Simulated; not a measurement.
# O2RbYb, r2SCANh: a self-consistent calculation at fixed positions

Program: an electronic-structure code (development build), plane waves with its own PAW datasets. The cell is a known structure type with other elements put in, at an estimated volume. It was generated, and needn't be a real material.

## Input

Lengths are in Å, energies in eV and positions fractional. Keys for the starting density, mixing and convergence are left out.

```yaml
crystal:
  lattice:
    - [1.769727, 3.065257, 0.0]
    - [-1.769727, 3.065257, 0.0]
    - [0.0, -2.043501, 6.415983]
  atoms:
    - { symbol: O, position: [0.22, 0.22, 0.66] }
    - { symbol: O, position: [0.78, 0.78, 0.34] }
    - { symbol: Rb, position: [0.0, 0.0, 0.0] }
    - { symbol: Yb, position: [0.5, 0.5, 0.5], spin: 1.0 }
kpoints:
  mp_grid: { grid: [4, 4, 2], shift: [0, 0, 0] }
magnetization:
  spin_polarized: true
scf:
  occupations: { method: fermi_dirac, width: 0.0114 }
hamiltonian:
  pseudopotentials: { kind: paw }
  xc: r2scanh
basis:
  ecutwfc: 500
```

## Result

The hybrid ran on the mesh above. Its free energy and density were then corrected to a 6×6×3 mesh, by adding the change that an r2SCAN run showed between the two meshes.

- Free energy: -18224.1254 eV per cell, -4556.0314 eV per atom (its zero depends on the PAW datasets)
- Valence electrons: 45
- k-points at the start of the run: 14
- Spin: collinear
- Total spin moment of the cell: about 1.0 μB

Electrons near each atom are the smooth valence density's integral over a sphere (radii in Å: O 0.95, Rb 1.40, Yb 1.40). The spheres may overlap, only waves up to 11 Å⁻¹ are summed, and the values aren't ionic charges. The spin moments are the program's own, from other spheres that don't overlap.

| Atom | Electrons | Spin moment, μB |
|---|---|---|
| O 1 | 5.71 | 0.02 |
| O 2 | 5.71 | 0.02 |
| Rb 3 | 7.50 | 0.00 |
| Yb 4 | 22.01 | 0.95 |

Long-wave Fourier components of the smooth valence density, as the integral over the cell of the density times exp(-iG·r), in electrons:

| h k l | d, Å | Re | Im |
|---|---|---|---|
| 0 0 1 | 6.416 | -20.5 | 0.00 |
| 0 0 2 | 3.208 | 17.2 | 0.00 |
| 1 0 0 | 3.027 | -10.3 | 0.00 |
| 1 1 -1 | 3.027 | -10.3 | 0.00 |
| 0 1 0 | 3.027 | -10.3 | 0.00 |
| 1 0 -1 | 2.921 | 11.6 | 0.00 |
| 1 1 0 | 2.921 | 11.6 | 0.00 |
| 0 1 -1 | 2.921 | 11.6 | 0.00 |
| 0 1 1 | 2.585 | 24.2 | 0.00 |
| 1 0 1 | 2.585 | 24.2 | 0.00 |
| 1 1 -2 | 2.585 | 24.2 | 0.00 |
| 1 0 -2 | 2.398 | -4.96 | 0.00 |
| 1 1 1 | 2.398 | -4.96 | 0.00 |
| 0 1 -2 | 2.398 | -4.96 | 0.00 |

This state isn't known to be the ground state. The atoms' spin moments are those before the correction to the finer mesh.
